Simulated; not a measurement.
# Gd2In2Pd4, PBE +U: a self-consistent calculation at fixed positions

Program: an electronic-structure code (development build), plane waves with its own PAW datasets. The cell matches entry 1523492 of the Crystallography Open Database, at 1.003 times its volume per atom.

## Input

Lengths are in Å, energies in eV and positions fractional. Keys for the starting density, mixing and convergence are left out.

```yaml
crystal:
  lattice:
    - [3.38104373, 6.76208746, 3.38104373]
    - [3.38104373, 0.0, 3.38104373]
    - [-3.38104373, 0.0, 3.38104373]
  atoms:
    - { symbol: Gd, position: [0.0, 0.5, 0.5], spin: 7.0 }
    - { symbol: Gd, position: [0.5, 0.5, 0.0], spin: -7.0 }
    - { symbol: In, position: [0.0, 0.0, 0.0] }
    - { symbol: In, position: [0.5, 0.0, 0.5] }
    - { symbol: Pd, position: [0.25, 0.25, 0.0], spin: 1.0 }
    - { symbol: Pd, position: [0.75, 0.25, 0.5], spin: -1.0 }
    - { symbol: Pd, position: [0.25, 0.75, 0.5], spin: 1.0 }
    - { symbol: Pd, position: [0.75, 0.75, 0.0], spin: -1.0 }
kpoints:
  mp_grid: { grid: [3, 5, 4], shift: [0.0, 0.0, 0.0] }
magnetization:
  spin_polarized: true
scf:
  occupations: { method: fermi_dirac }
hamiltonian:
  pseudopotentials: { kind: paw }
  xc: pbe
  hubbard:
    projectors: all-electron-ortho-atomic
    sites:
      - { species: Gd, l: f, u_eff: 6.69 }
      - { species: Pd, l: d, u_eff: 1.79 }
basis:
  ecutwfc: 420
```

## Result

- Free energy: -57755.1580 eV per cell, -7219.3947 eV per atom (its zero depends on the PAW datasets)
- Energy extrapolated to zero smearing: -57755.0856 eV per cell
- Valence electrons: 134
- k-points at the start of the run: 24
- Spin: collinear
- Total spin moment of the cell: about 0.0 μB

Electrons near each atom are the smooth valence density's integral over a sphere (radii in Å: Gd 1.40, In 1.40, Pd 1.40). The spheres may overlap, only waves up to 11 Å⁻¹ are summed, and the values aren't ionic charges. The spin moments are the program's own, from other spheres that don't overlap.

| Atom | Electrons | Spin moment, μB |
|---|---|---|
| Gd 1 | 15.77 | 7.06 |
| Gd 2 | 15.77 | -7.06 |
| In 3 | 11.54 | -0.01 |
| In 4 | 11.54 | 0.01 |
| Pd 5 | 17.36 | 0.00 |
| Pd 6 | 17.36 | 0.00 |
| Pd 7 | 17.36 | 0.00 |
| Pd 8 | 17.36 | 0.00 |

Long-wave Fourier components of the smooth valence density, as its integral over the cell times exp(-iG·r), in electrons:

| h k l | d, Å | Re | Im |
|---|---|---|---|
| 2 1 0 | 3.904 | -6.77 | 0.00 |
| 0 1 0 | 3.904 | -6.76 | 0.00 |
| 1 0 1 | 3.904 | -6.77 | 0.00 |
| 1 0 -1 | 3.904 | -6.77 | 0.00 |
| 1 1 -1 | 3.381 | -11.6 | 0.00 |
| 1 1 1 | 3.381 | -11.6 | 0.00 |
| 2 0 0 | 3.381 | -11.6 | 0.00 |
| 2 2 0 | 2.391 | 65.9 | 0.00 |
| 3 1 1 | 2.391 | 65.9 | 0.00 |
| 3 1 -1 | 2.391 | 65.9 | 0.00 |
| 0 0 2 | 2.391 | 65.9 | 0.00 |
| 1 -1 1 | 2.391 | 65.9 | 0.00 |
| 1 -1 -1 | 2.391 | 65.9 | 0.00 |
| 0 1 2 | 2.039 | -3.63 | 0.00 |

This state isn't known to be the ground state.
